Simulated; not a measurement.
# BaCeO3, a composed functional: a self-consistent calculation at fixed positions

Program: an electronic-structure code (development build), plane waves with its own PAW datasets. The cell is strained, with displaced atoms. It was generated, and needn't be a real material.

## Input

Lengths are in Å, energies in eV and positions fractional. Keys for the starting density, mixing and convergence are left out.

```yaml
crystal:
  lattice:
    - [4.380374, -0.003534, 0.118964]
    - [-0.003534, 4.374379, -0.032217]
    - [0.118964, -0.032217, 4.28602]
  atoms:
    - { symbol: Ba, position: [0.998617, 0.997453, 0.9772] }
    - { symbol: Ce, position: [0.498965, 0.499506, 0.472702] }
    - { symbol: O, position: [0.448596, 0.500712, 0.997062] }
    - { symbol: O, position: [0.023607, 0.486866, 0.498222] }
    - { symbol: O, position: [0.460332, 0.016031, 0.484323] }
kpoints:
  mp_grid: { grid: [3, 3, 3], shift: [0, 0, 0] }
magnetization:
  spin_polarized: false
scf:
  occupations: { method: fermi_dirac, width: 0.1027 }
hamiltonian:
  pseudopotentials: { kind: paw }
  xc:
    exchange: pbe
    correlation: pbe
    exx: { coeff: 0.477, omega: 0.121 }
basis:
  ecutwfc: 420
```

## Result

The hybrid ran on the mesh above. Its free energy and density were then corrected to a 4×4×4 mesh, by adding the change that a PBE run showed between the two meshes.

- Free energy: -14250.2970 eV per cell, -2850.0594 eV per atom (its zero depends on the PAW datasets)
- Valence electrons: 40
- k-points at the start of the run: 14
- Spin: not polarised

Electrons near each atom are the smooth valence density's integral over a sphere (radii in Å: Ba 1.40, Ce 1.40, O 0.95). The spheres may overlap, only waves up to 11 Å⁻¹ are summed, and the values aren't ionic charges.

| Atom | Electrons |
|---|---|
| Ba 1 | 7.30 |
| Ce 2 | 9.69 |
| O 3 | 5.81 |
| O 4 | 5.79 |
| O 5 | 5.78 |

Long-wave Fourier components of the smooth valence density, as the integral over the cell of the density times exp(-iG·r), in electrons:

| h k l | d, Å | Re | Im |
|---|---|---|---|
| 1 0 0 | 4.375 | -6.58 | -3.92 |
| 0 1 0 | 4.374 | -6.99 | -0.92 |
| 0 0 1 | 4.281 | -6.87 | -0.90 |
| 1 0 1 | 3.147 | 3.66 | 2.09 |
| 1 -1 0 | 3.095 | 3.72 | 0.96 |
| 1 1 0 | 3.092 | 3.37 | 1.21 |
| 0 1 -1 | 3.082 | 3.52 | 0.15 |
| 0 1 1 | 3.037 | 3.24 | 1.72 |
| 1 0 -1 | 2.979 | 3.30 | -1.16 |
| 1 -1 1 | 2.569 | 10.8 | 2.06 |
| 1 1 1 | 2.541 | 11.1 | 1.96 |
| 1 1 -1 | 2.474 | 11.0 | 1.32 |
| 1 -1 -1 | 2.451 | 10.6 | 1.42 |
| 2 0 0 | 2.188 | 12.6 | 2.70 |

This state isn't known to be the ground state. Spin polarisation was switched off, and a magnetic state may lie much lower.
